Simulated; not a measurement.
# O6Sr2CuTe, a composed functional: a self-consistent calculation at fixed positions

Program: an electronic-structure code (development build), plane waves with its own PAW datasets. The cell matches entry 1521260 of the Crystallography Open Database, at 1.007 times its volume per atom.

## Input

Lengths are in Å, energies in eV and positions fractional. Keys for the starting density, mixing and convergence are left out.

```yaml
crystal:
  lattice:
    - [0.0, 5.444014, 0.0]
    - [5.444014, 0.0, 0.0]
    - [2.722007, 2.722007, -4.2435]
  atoms:
    - { symbol: O, position: [0.206, 0.297, 0.0] }
    - { symbol: O, position: [0.297, 0.794, 0.0] }
    - { symbol: O, position: [0.794, 0.703, 0.0] }
    - { symbol: O, position: [0.703, 0.206, 0.0] }
    - { symbol: O, position: [0.28, 0.28, 0.44] }
    - { symbol: O, position: [0.72, 0.72, 0.56] }
    - { symbol: Sr, position: [0.75, 0.25, 0.5] }
    - { symbol: Sr, position: [0.25, 0.75, 0.5] }
    - { symbol: Cu, position: [0.0, 0.0, 0.0] }
    - { symbol: Te, position: [0.5, 0.5, 0.0] }
kpoints:
  mp_grid: { grid: [2, 2, 3], shift: [0, 0, 0] }
magnetization:
  spin_polarized: false
scf:
  occupations: { method: fermi_dirac }
hamiltonian:
  pseudopotentials: { kind: paw }
  xc: { exchange: pbe, correlation: pbe, exx: { coeff: 0.069 } }
basis:
  ecutwfc: 420
```

## Result

The hybrid ran on the mesh above. Its free energy and density were then corrected to a 4×4×4 mesh, by adding the change that a PBE run showed between the two meshes.

- Free energy: -24102.4066 eV per cell, -2410.2407 eV per atom (its zero depends on the PAW datasets)
- Valence electrons: 91
- k-points at the start of the run: 8
- Spin: not polarised

Electrons near each atom are the smooth valence density's integral over a sphere (radii in Å: O 0.95, Sr 1.40, Cu 1.40, Te 1.40). The spheres may overlap, only waves up to 11 Å⁻¹ are summed, and the values aren't ionic charges.

| Atom | Electrons |
|---|---|
| O 1 | 5.75 |
| O 2 | 5.75 |
| O 3 | 5.75 |
| O 4 | 5.75 |
| O 5 | 5.78 |
| O 6 | 5.78 |
| Sr 7 | 8.02 |
| Sr 8 | 8.02 |
| Cu 9 | 18.91 |
| Te 10 | 15.50 |

Long-wave Fourier components of the smooth valence density, as its integral over the cell times exp(-iG·r), in electrons:

| h k l | d, Å | Re | Im |
|---|---|---|---|
| 0 1 0 | 4.582 | 2.37 | 0.00 |
| 0 1 1 | 4.582 | 2.37 | 0.00 |
| 1 0 0 | 4.582 | 2.37 | 0.00 |
| 1 0 1 | 4.582 | 2.37 | 0.00 |
| 0 0 1 | 4.244 | 26.3 | 0.00 |
| 1 1 1 | 3.849 | 23.4 | 0.00 |
| 1 -1 0 | 3.849 | 23.4 | 0.00 |
| 1 1 0 | 2.851 | 22.0 | 0.00 |
| 1 1 2 | 2.851 | 22.0 | 0.00 |
| 1 -1 1 | 2.851 | 22.0 | 0.00 |
| 1 -1 -1 | 2.851 | 22.0 | 0.00 |
| 0 2 1 | 2.722 | 24.7 | 0.00 |
| 2 0 1 | 2.722 | 24.7 | 0.00 |
| 0 1 2 | 2.510 | 9.54 | 0.00 |

This state isn't known to be the ground state.
